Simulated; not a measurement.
# Rb4, a composed functional: a self-consistent calculation at fixed positions

Program: an electronic-structure code (development build), plane waves with its own PAW datasets. The cell is strained, with displaced atoms. It was generated, and needn't be a real material.

## Input

Lengths are in Å, energies in eV and positions fractional. Keys for the starting density, mixing and convergence are left out.

```yaml
crystal:
  lattice:
    - [-2.561202, 8.211471, 2.863595]
    - [3.134816, 2.795738, 8.988657]
    - [2.803182, 2.828857, -2.896714]
  atoms:
    - { symbol: Rb, position: [0.955232, 0.002698, 0.036586] }
    - { symbol: Rb, position: [0.487422, 0.502304, 0.051364] }
    - { symbol: Rb, position: [0.49421, 0.983406, 0.513255] }
    - { symbol: Rb, position: [0.013805, 0.497924, 0.422649] }
kpoints:
  mp_grid: { grid: [3, 2, 4], shift: [0.0, 0.0, 0.0] }
magnetization:
  spin_polarized: false
scf:
  occupations: { method: gaussian, width: 0.0906 }
  lower_state_search: "off"
hamiltonian:
  pseudopotentials: { kind: paw }
  xc: { exchange: { rpw86: 0.38, b88: 0.62 }, correlation: pbe }
basis:
  ecutwfc: 420
```

## Result

- Free energy: -13156.4816 eV per cell, -3289.1204 eV per atom (its zero depends on the PAW datasets)
- Energy extrapolated to zero smearing: -13156.4735 eV per cell
- Valence electrons: 36
- k-points at the start of the run: 14
- Spin: not polarised

Electrons near each atom are the smooth valence density's integral over a sphere (radii in Å: Rb 1.40). The spheres may overlap, only waves up to 11 Å⁻¹ are summed, and the values aren't ionic charges.

| Atom | Electrons |
|---|---|
| Rb 1 | 7.43 |
| Rb 2 | 7.43 |
| Rb 3 | 7.43 |
| Rb 4 | 7.43 |

Long-wave Fourier components of the smooth valence density, as its integral over the cell times exp(-iG·r), in electrons:

| h k l | d, Å | Re | Im |
|---|---|---|---|
| 0 1 0 | 8.422 | -0.04 | 0.70 |
| 1 1 0 | 8.050 | -0.19 | 2.02 |
| 1 0 0 | 7.721 | -0.30 | 0.58 |
| 1 2 0 | 4.863 | -0.01 | -0.67 |
| 0 1 -1 | 4.701 | -0.42 | -4.52 |
| 1 -1 0 | 4.647 | -0.25 | 3.38 |
| 0 0 1 | 4.615 | 0.25 | -5.66 |
| 1 0 1 | 4.611 | 0.64 | -0.88 |
| 2 1 0 | 4.458 | -0.81 | 4.24 |
| 0 2 0 | 4.211 | 22.8 | 0.97 |
| 1 -1 1 | 4.056 | 21.7 | 0.37 |
| 1 1 1 | 4.032 | 21.5 | 1.32 |
| 2 2 0 | 4.025 | 21.1 | 4.23 |
| 1 1 -1 | 3.976 | 19.9 | 2.98 |

This state isn't known to be the ground state.
